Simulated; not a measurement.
# Gd2Rh4, r2SCAN +U: a self-consistent calculation at fixed positions

Program: an electronic-structure code (development build), plane waves with its own PAW datasets. The cell is a known structure type with other elements put in, at an estimated volume. It was generated, and needn't be a real material.

## Input

Lengths are in Å, energies in eV and positions fractional. Keys for the starting density, mixing and convergence are left out.

```yaml
crystal:
  lattice:
    - [0.0, 3.71377182, 3.71377182]
    - [3.71377182, 0.0, 3.71377182]
    - [3.71377182, 3.71377182, 0.0]
  atoms:
    - { symbol: Gd, position: [0.0, 0.0, 0.0] }
    - { symbol: Gd, position: [0.25, 0.25, 0.25] }
    - { symbol: Rh, position: [0.625, 0.625, 0.625] }
    - { symbol: Rh, position: [0.125, 0.625, 0.625] }
    - { symbol: Rh, position: [0.625, 0.625, 0.125] }
    - { symbol: Rh, position: [0.625, 0.125, 0.625] }
kpoints:
  mp_grid: { grid: [4, 4, 4], shift: [0.0, 0.0, 0.0] }
magnetization:
  spin_polarized: true
scf:
  occupations: { method: methfessel_paxton, width: 0.0492 }
hamiltonian:
  pseudopotentials: { kind: paw }
  xc: r2scan
  hubbard:
    projectors: all-electron-ortho-atomic
    sites: [{ species: Gd, l: f, u: 7.6, j: 0.66 }]
basis:
  ecutwfc: 500
```

## Result

- Free energy: -44357.3770 eV per cell, -7392.8962 eV per atom (its zero depends on the PAW datasets)
- Energy extrapolated to zero smearing: -44357.3771 eV per cell
- Valence electrons: 104
- k-points at the start of the run: 36 (the crystal's symmetry wasn't imposed)
- Spin: collinear
- Total spin moment of the cell: about -13.5 μB

Electrons near each atom are the smooth valence density's integral over a sphere (radii in Å: Gd 1.40, Rh 1.40). The spheres may overlap, only waves up to 11 Å⁻¹ are summed, and the values aren't ionic charges. The spin moments are the program's own, from other spheres that don't overlap.

| Atom | Electrons | Spin moment, μB |
|---|---|---|
| Gd 1 | 15.84 | -7.17 |
| Gd 2 | 15.84 | -7.17 |
| Rh 3 | 16.52 | 0.29 |
| Rh 4 | 16.52 | 0.29 |
| Rh 5 | 16.52 | 0.29 |
| Rh 6 | 16.52 | 0.29 |

Long-wave Fourier components of the smooth valence density, as its integral over the cell times exp(-iG·r), in electrons:

| h k l | d, Å | Re | Im |
|---|---|---|---|
| 0 1 0 | 4.288 | -5.74 | 5.74 |
| 1 0 0 | 4.288 | -5.74 | 5.74 |
| 0 0 1 | 4.288 | -5.74 | 5.74 |
| 1 1 1 | 4.288 | -5.74 | -5.74 |
| 1 -1 0 | 2.626 | 18.2 | 0.00 |
| 0 1 -1 | 2.626 | 18.2 | 0.00 |
| 1 0 -1 | 2.626 | 18.2 | 0.00 |
| 1 1 2 | 2.626 | 18.2 | 0.00 |
| 1 2 1 | 2.626 | 18.2 | 0.00 |
| 2 1 1 | 2.626 | 18.2 | 0.00 |
| 1 -1 1 | 2.240 | 18.7 | -18.7 |
| 1 -1 -1 | 2.240 | 18.7 | 18.7 |
| 0 2 1 | 2.240 | 18.7 | 18.7 |
| 1 1 -1 | 2.240 | 18.7 | -18.7 |

This state isn't known to be the ground state.
